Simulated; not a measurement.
# Co2Cl4, PBEsol with spin-orbit coupling: a self-consistent calculation at fixed positions

Program: an electronic-structure code (development build), plane waves with its own PAW datasets. The cell is a known structure type with other elements put in, at an estimated volume. It was generated, and needn't be a real material.

## Input

Lengths are in Å, energies in eV and positions fractional. Keys for the starting density, mixing and convergence are left out.

```yaml
crystal:
  lattice:
    - [5.934696, 0.0, 0.0]
    - [0.0, 5.934696, 0.0]
    - [0.0, 0.0, 4.031351]
  atoms:
    - { symbol: Co, position: [0.0, 0.0, 0.0], spin: 3, spin_axis: [0.72735, -0.60826, 0.31779] }
    - { symbol: Co, position: [0.5, 0.5, 0.5], spin: 3, spin_axis: [0.72735, -0.60826, 0.31779] }
    - { symbol: Cl, position: [0.3053, 0.3053, 0.0] }
    - { symbol: Cl, position: [0.1947, 0.8053, 0.5] }
    - { symbol: Cl, position: [0.6947, 0.6947, 0.0] }
    - { symbol: Cl, position: [0.8053, 0.1947, 0.5] }
kpoints:
  mp_grid: { grid: [3, 3, 5], shift: [0.0, 0.0, 0.5] }
magnetization:
  noncollinear: true
  spin_orbit: true
scf:
  occupations: { method: fermi_dirac, width: 0.0208 }
hamiltonian:
  pseudopotentials: { kind: paw_fr }
  xc: pbesol
basis:
  ecutwfc: 420
```

## Result

- Free energy: -14431.4345 eV per cell, -2405.2391 eV per atom (its zero depends on the PAW datasets)
- Energy extrapolated to zero smearing: -14431.4344 eV per cell
- Valence electrons: 62
- k-points at the start of the run: 23
- Spin: spinor wavefunctions
- Total spin moment of the cell: about (0.3, 0.0, 0.0) μB

Electrons near each atom are the smooth valence density's integral over a sphere (radii in Å: Co 1.39, Cl 1.28). The spheres may overlap, only waves up to 11 Å⁻¹ are summed, and the values aren't ionic charges. The spin moments are the program's own, under a smooth weight round each atom that overlaps its neighbours', so an atom can show some of a neighbour's spin and they needn't add up to the total.

| Atom | Electrons | Spin moment (x, y, z), μB |
|---|---|---|
| Co 1 | 15.80 | 0.26, 2.37, 0.10 |
| Co 2 | 15.80 | -0.04, -2.38, -0.09 |
| Cl 3 | 6.14 | 0.01, -0.03, 0.00 |
| Cl 4 | 6.14 | 0.01, 0.03, 0.00 |
| Cl 5 | 6.14 | 0.01, -0.03, 0.00 |
| Cl 6 | 6.14 | 0.01, 0.03, 0.00 |

Long-wave Fourier components of the smooth valence density, as its integral over the cell times exp(-iG·r), in electrons:

| h k l | d, Å | Re | Im |
|---|---|---|---|
| 1 1 0 | 4.197 | 30.4 | 0.00 |
| 1 -1 0 | 4.197 | 30.4 | 0.00 |
| 0 1 1 | 3.335 | 20.5 | 0.00 |
| 0 1 -1 | 3.335 | 20.5 | 0.00 |
| 1 0 1 | 3.335 | 20.5 | 0.00 |
| 1 0 -1 | 3.335 | 20.5 | 0.00 |
| 0 2 0 | 2.967 | 14.3 | 0.00 |
| 2 0 0 | 2.967 | 14.3 | 0.00 |
| 1 1 1 | 2.907 | -11.7 | 0.00 |
| 1 1 -1 | 2.907 | -11.7 | 0.00 |
| 1 -1 1 | 2.907 | 11.7 | 0.00 |
| 1 -1 -1 | 2.907 | 11.7 | 0.00 |
| 1 2 0 | 2.654 | 6.86 | 0.00 |
| 1 -2 0 | 2.654 | -6.86 | 0.00 |

This state isn't known to be the ground state.
